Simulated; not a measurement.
# Dy2Ga2As2O2, r2SCAN +U: a self-consistent calculation at fixed positions

Program: an electronic-structure code (development build), plane waves with its own PAW datasets. The cell is disordered. It was generated, and needn't be a real material.

## Input

Lengths are in Å, energies in eV and positions fractional. Keys for the starting density, mixing and convergence are left out.

```yaml
crystal:
  lattice:
    - [5.318158, 0.22013, -0.961269]
    - [0.345293, 6.32161, 0.334413]
    - [-0.450281, 0.57537, 4.669718]
  symmetry: { detect: false, time_reversal: true }
  atoms:
    - { symbol: Dy, position: [0.551561, 0.893844, 0.076156] }
    - { symbol: Dy, position: [0.787142, 0.215709, 0.581898] }
    - { symbol: Ga, position: [0.041052, 0.780023, 0.57696] }
    - { symbol: Ga, position: [0.496327, 0.616599, 0.625318] }
    - { symbol: As, position: [0.256504, 0.102903, 0.416862] }
    - { symbol: As, position: [0.961796, 0.514785, 0.996982] }
    - { symbol: O, position: [0.154207, 0.451886, 0.521952] }
    - { symbol: O, position: [0.348963, 0.395676, 0.947075] }
kpoints:
  mp_grid: { grid: [4, 3, 4], shift: [0.5, 0.5, 0.0] }
magnetization:
  spin_polarized: false
scf:
  occupations: { method: fermi_dirac }
hamiltonian:
  pseudopotentials: { kind: paw }
  xc: r2scan
  hubbard:
    projectors: all-electron-ortho-atomic
    sites: [{ species: Dy, l: f, u_eff: 4.33 }]
basis:
  ecutwfc: 500
```

## Result

- Free energy: -39668.6281 eV per cell, -4958.5785 eV per atom (its zero depends on the PAW datasets)
- Energy extrapolated to zero smearing: -39668.5483 eV per cell
- Valence electrons: 108
- k-points at the start of the run: 24
- Spin: not polarised

Electrons near each atom are the smooth valence density's integral over a sphere (radii in Å: Dy 1.40, Ga 1.40, As 1.40, O 0.95). The spheres may overlap, only waves up to 11 Å⁻¹ are summed, and the values aren't ionic charges.

| Atom | Electrons |
|---|---|
| Dy 1 | 17.92 |
| Dy 2 | 17.91 |
| Ga 3 | 12.16 |
| Ga 4 | 12.11 |
| As 5 | 14.07 |
| As 6 | 13.97 |
| O 7 | 5.53 |
| O 8 | 5.45 |

Eigenvalues of the Hubbard occupation matrices (for one spin):

- Dy 1 4f: 0.00 0.00 0.92 0.99 0.99 0.99 1.00
- Dy 2 4f: 0.00 0.00 0.92 0.98 0.99 1.00 1.00

Long-wave Fourier components of the smooth valence density, as its integral over the cell times exp(-iG·r), in electrons:

| h k l | d, Å | Re | Im |
|---|---|---|---|
| 0 1 0 | 6.191 | -1.48 | 1.13 |
| 1 0 0 | 5.168 | -0.45 | -0.45 |
| 0 0 1 | 4.468 | -15.6 | 9.67 |
| 1 1 0 | 4.263 | -10.4 | -5.68 |
| 0 1 1 | 4.021 | -8.10 | -2.50 |
| 1 0 -1 | 3.985 | -3.49 | 1.67 |
| 1 -1 0 | 3.726 | -15.1 | 8.13 |
| 1 -1 -1 | 3.467 | -6.96 | 9.91 |
| 0 1 -1 | 3.324 | -6.46 | 25.4 |
| 1 1 -1 | 3.246 | -25.3 | -21.8 |
| 0 2 0 | 3.096 | 1.37 | -3.29 |
| 1 0 1 | 2.987 | -15.9 | 10.7 |
| 1 1 1 | 2.944 | -37.7 | 20.7 |
| 1 2 0 | 2.831 | -5.56 | -15.0 |

This state isn't known to be the ground state.
